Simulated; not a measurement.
# NdNa7Cl8, r2SCAN: a self-consistent calculation at fixed positions

Program: an electronic-structure code (development build), plane waves with its own PAW datasets. The cell is a crystal's, with a point defect. It was generated, and needn't be a real material.

## Input

Lengths are in Å, energies in eV and positions fractional. Keys for the starting density, mixing and convergence are left out.

```yaml
crystal:
  lattice:
    - [0.0, 5.66620932, 5.66620932]
    - [5.66620932, 0.0, 5.66620932]
    - [5.66620932, 5.66620932, 0.0]
  atoms:
    - { symbol: Nd, position: [0.0, 0.0, 0.0], spin: 3.0 }
    - { symbol: Na, position: [0.0, 0.0, 0.5] }
    - { symbol: Na, position: [0.0, 0.5, 0.0] }
    - { symbol: Na, position: [0.0, 0.5, 0.5] }
    - { symbol: Na, position: [0.5, 0.0, 0.0] }
    - { symbol: Na, position: [0.5, 0.0, 0.5] }
    - { symbol: Na, position: [0.5, 0.5, 0.0] }
    - { symbol: Na, position: [0.5, 0.5, 0.5] }
    - { symbol: Cl, position: [0.25, 0.25, 0.25] }
    - { symbol: Cl, position: [0.25, 0.25, 0.75] }
    - { symbol: Cl, position: [0.25, 0.75, 0.25] }
    - { symbol: Cl, position: [0.25, 0.75, 0.75] }
    - { symbol: Cl, position: [0.75, 0.25, 0.25] }
    - { symbol: Cl, position: [0.75, 0.25, 0.75] }
    - { symbol: Cl, position: [0.75, 0.75, 0.25] }
    - { symbol: Cl, position: [0.75, 0.75, 0.75] }
kpoints:
  mp_grid: { grid: [3, 3, 3], shift: [0.0, 0.0, 0.0] }
magnetization:
  spin_polarized: true
scf:
  occupations: { method: fermi_dirac }
hamiltonian:
  pseudopotentials: { kind: paw }
  xc: r2scan
basis:
  ecutwfc: 500
total_charge: 2
```

## Result

- Free energy: -26478.7122 eV per cell, -1654.9195 eV per atom (its zero depends on the PAW datasets)
- Energy extrapolated to zero smearing: -26478.7118 eV per cell
- Valence electrons: 131
- k-points at the start of the run: 14 (the crystal's symmetry wasn't imposed)
- Spin: collinear
- Total spin moment of the cell: about 3.0 μB

Electrons near each atom are the smooth valence density's integral over a sphere (radii in Å: Nd 1.40, Na 1.40, Cl 1.28). The spheres may overlap, only waves up to 11 Å⁻¹ are summed, and the values aren't ionic charges. The spin moments are the program's own, from other spheres that don't overlap.

| Atom | Electrons | Spin moment, μB |
|---|---|---|
| Nd 1 | 11.25 | 3.02 |
| Na 2 | 8.22 | 0.00 |
| Na 3 | 8.22 | 0.00 |
| Na 4 | 8.22 | 0.00 |
| Na 5 | 8.22 | 0.00 |
| Na 6 | 8.22 | 0.00 |
| Na 7 | 8.22 | 0.00 |
| Na 8 | 8.20 | 0.00 |
| Cl 9 | 6.22 | 0.00 |
| Cl 10 | 6.23 | -0.01 |
| Cl 11 | 6.23 | -0.01 |
| Cl 12 | 6.23 | -0.01 |
| Cl 13 | 6.23 | -0.01 |
| Cl 14 | 6.23 | -0.01 |
| Cl 15 | 6.23 | -0.01 |
| Cl 16 | 6.22 | 0.00 |

Long-wave Fourier components of the smooth valence density, as its integral over the cell times exp(-iG·r), in electrons:

| h k l | d, Å | Re | Im |
|---|---|---|---|
| 0 1 0 | 6.543 | 3.14 | 0.00 |
| 1 0 0 | 6.543 | 3.14 | 0.00 |
| 0 0 1 | 6.543 | 3.14 | 0.00 |
| 1 1 1 | 6.543 | 3.14 | 0.00 |
| 0 1 1 | 5.666 | 2.37 | 0.00 |
| 1 0 1 | 5.666 | 2.37 | 0.00 |
| 1 1 0 | 5.666 | 2.37 | 0.00 |
| 1 -1 0 | 4.007 | 1.33 | 0.00 |
| 0 1 -1 | 4.007 | 1.33 | 0.00 |
| 1 0 -1 | 4.007 | 1.33 | 0.00 |
| 1 2 1 | 4.007 | 1.33 | 0.00 |
| 2 1 1 | 4.007 | 1.33 | 0.00 |
| 1 1 2 | 4.007 | 1.33 | 0.00 |
| 1 -1 1 | 3.417 | 0.49 | 0.00 |

This state isn't known to be the ground state. An open f shell has many self-consistent states, and a run often ends in a higher one.
